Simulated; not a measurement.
# Sr2SbMnO6, PBE +U: a self-consistent calculation at fixed positions

Program: an electronic-structure code (development build), plane waves with its own PAW datasets. The cell is strained, with displaced atoms. It was generated, and needn't be a real material.

## Input

Lengths are in Å, energies in eV and positions fractional. Keys for the starting density, mixing and convergence are left out.

```yaml
crystal:
  lattice:
    - [0.003038, 5.534181, 0.052394]
    - [5.66815, 0.003038, 0.028237]
    - [2.815055, 2.730499, -3.9851]
  atoms:
    - { symbol: Sr, position: [0.308715, 0.73918, 0.419574] }
    - { symbol: Sr, position: [0.688094, 0.234341, 0.511127] }
    - { symbol: Sb, position: [0.006161, 0.00628, 0.964822] }
    - { symbol: Mn, position: [0.572635, 0.501983, 0.988727] }
    - { symbol: O, position: [0.807752, 0.815136, 0.386538] }
    - { symbol: O, position: [0.278879, 0.220573, 0.490326] }
    - { symbol: O, position: [0.235417, 0.219786, 0.002035] }
    - { symbol: O, position: [0.266405, 0.791107, 0.962616] }
    - { symbol: O, position: [0.800642, 0.764069, 0.969404] }
    - { symbol: O, position: [0.742994, 0.282108, 0.001605] }
kpoints:
  mp_grid: { grid: [4, 4, 5], shift: [0.5, 0.0, 0.5] }
magnetization:
  spin_polarized: true
scf:
  occupations: { method: fermi_dirac }
hamiltonian:
  pseudopotentials: { kind: paw }
  xc: pbe
  hubbard:
    projectors: all-electron-ortho-atomic
    sites: [{ species: Mn, l: d, u_eff: 3.37 }]
basis:
  ecutwfc: 420
```

## Result

- Free energy: -20875.3234 eV per cell, -2087.5323 eV per atom (its zero depends on the PAW datasets)
- Energy extrapolated to zero smearing: -20875.3185 eV per cell
- Valence electrons: 86
- k-points at the start of the run: 40
- Spin: collinear
- Total spin moment of the cell: about 4.0 μB

Electrons near each atom are the smooth valence density's integral over a sphere (radii in Å: Sr 1.40, Sb 1.40, Mn 1.40, O 0.95). The spheres may overlap, only waves up to 11 Å⁻¹ are summed, and the values aren't ionic charges. The spin moments are the program's own, from other spheres that don't overlap.

| Atom | Electrons | Spin moment, μB |
|---|---|---|
| Sr 1 | 8.06 | 0.00 |
| Sr 2 | 8.15 | 0.00 |
| Sb 3 | 15.33 | 0.00 |
| Mn 4 | 15.74 | 2.74 |
| O 5 | 5.92 | 0.01 |
| O 6 | 5.79 | 0.04 |
| O 7 | 5.74 | -0.01 |
| O 8 | 5.79 | -0.01 |
| O 9 | 5.94 | 0.04 |
| O 10 | 5.97 | 0.07 |

Eigenvalues of the Hubbard occupation matrices (spin up; spin down):

- Mn 4 3d: 0.46 0.97 0.99 0.99 0.99; 0.07 0.12 0.14 0.17 0.27

Long-wave Fourier components of the smooth valence density, as the integral over the cell of the density times exp(-iG·r), in electrons:

| h k l | d, Å | Re | Im |
|---|---|---|---|
| 0 1 0 | 4.656 | 4.21 | -0.58 |
| 0 1 1 | 4.612 | 1.98 | 2.71 |
| 1 0 0 | 4.601 | -2.49 | 4.26 |
| 1 0 1 | 4.520 | 5.08 | 6.93 |
| 0 0 1 | 4.025 | 22.0 | -1.11 |
| 1 1 1 | 3.961 | 20.1 | -8.58 |
| 1 -1 0 | 3.958 | 19.8 | -9.57 |
| 1 1 0 | 2.853 | 17.8 | -3.06 |
| 0 2 1 | 2.834 | 17.6 | 7.52 |
| 1 -1 -1 | 2.831 | 15.5 | -7.07 |
| 1 -1 1 | 2.813 | 18.8 | -5.59 |
| 1 1 2 | 2.795 | 16.4 | -0.53 |
| 2 0 1 | 2.767 | 13.5 | -5.03 |
| 0 1 -1 | 2.435 | -4.97 | 0.86 |

This state isn't known to be the ground state.
